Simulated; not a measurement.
# Ho8, LDA: a self-consistent calculation at fixed positions

Program: an electronic-structure code (development build), plane waves with its own PAW datasets. The cell is disordered. It was generated, and needn't be a real material.

## Input

Lengths are in Å, energies in eV and positions fractional. Keys for the starting density, mixing and convergence are left out.

```yaml
crystal:
  lattice:
    - [6.420867, -0.14655, 0.252402]
    - [-0.704187, 6.386464, 0.764523]
    - [0.532498, 0.131487, 6.188534]
  atoms:
    - { symbol: Ho, position: [0.536554, 0.416379, 0.479904] }
    - { symbol: Ho, position: [0.139122, 0.54632, 0.770398] }
    - { symbol: Ho, position: [0.586605, 0.604028, 0.949267] }
    - { symbol: Ho, position: [0.160089, 0.029147, 0.563513] }
    - { symbol: Ho, position: [0.757456, 0.163719, 0.844476] }
    - { symbol: Ho, position: [0.798583, 0.869678, 0.287848] }
    - { symbol: Ho, position: [0.037746, 0.443068, 0.294728] }
    - { symbol: Ho, position: [0.28007, 0.969788, 0.051321] }
kpoints:
  mp_grid: { grid: [3, 3, 3], shift: [0.0, 0.0, 0.0] }
magnetization:
  spin_polarized: false
scf:
  occupations: { method: fermi_dirac }
  lower_state_search: "off"
hamiltonian:
  pseudopotentials: { kind: paw }
  xc: lda
basis:
  ecutwfc: 420
```

## Result

- Free energy: -88780.1119 eV per cell, -11097.5140 eV per atom (its zero depends on the PAW datasets)
- Energy extrapolated to zero smearing: -88777.5864 eV per cell
- Valence electrons: 168
- k-points at the start of the run: 14
- Spin: not polarised

Electrons near each atom are the smooth valence density's integral over a sphere (radii in Å: Ho 1.40). The spheres may overlap, only waves up to 11 Å⁻¹ are summed, and the values aren't ionic charges.

| Atom | Electrons |
|---|---|
| Ho 1 | 19.08 |
| Ho 2 | 19.08 |
| Ho 3 | 19.03 |
| Ho 4 | 19.10 |
| Ho 5 | 19.07 |
| Ho 6 | 19.05 |
| Ho 7 | 19.04 |
| Ho 8 | 19.02 |

Long-wave Fourier components of the smooth valence density, as its integral over the cell times exp(-iG·r), in electrons:

| h k l | d, Å | Re | Im |
|---|---|---|---|
| 0 1 0 | 6.348 | -7.29 | -1.42 |
| 1 0 0 | 6.310 | 8.98 | -2.46 |
| 0 0 1 | 6.097 | 2.94 | 2.74 |
| 1 -1 0 | 4.840 | 7.62 | -2.42 |
| 0 1 1 | 4.762 | 18.5 | 9.45 |
| 1 0 1 | 4.736 | -3.98 | -0.25 |
| 1 1 0 | 4.183 | 11.3 | -6.94 |
| 0 1 -1 | 4.106 | -4.55 | 20.4 |
| 1 0 -1 | 4.102 | -20.5 | 13.7 |
| 1 1 1 | 3.806 | -4.91 | 13.3 |
| 1 -1 -1 | 3.796 | -17.6 | 26.4 |
| 1 -1 1 | 3.786 | -23.1 | -4.65 |
| 1 1 -1 | 3.177 | 1.27 | -41.6 |
| 0 2 0 | 3.174 | 51.6 | 1.95 |

This state isn't known to be the ground state.
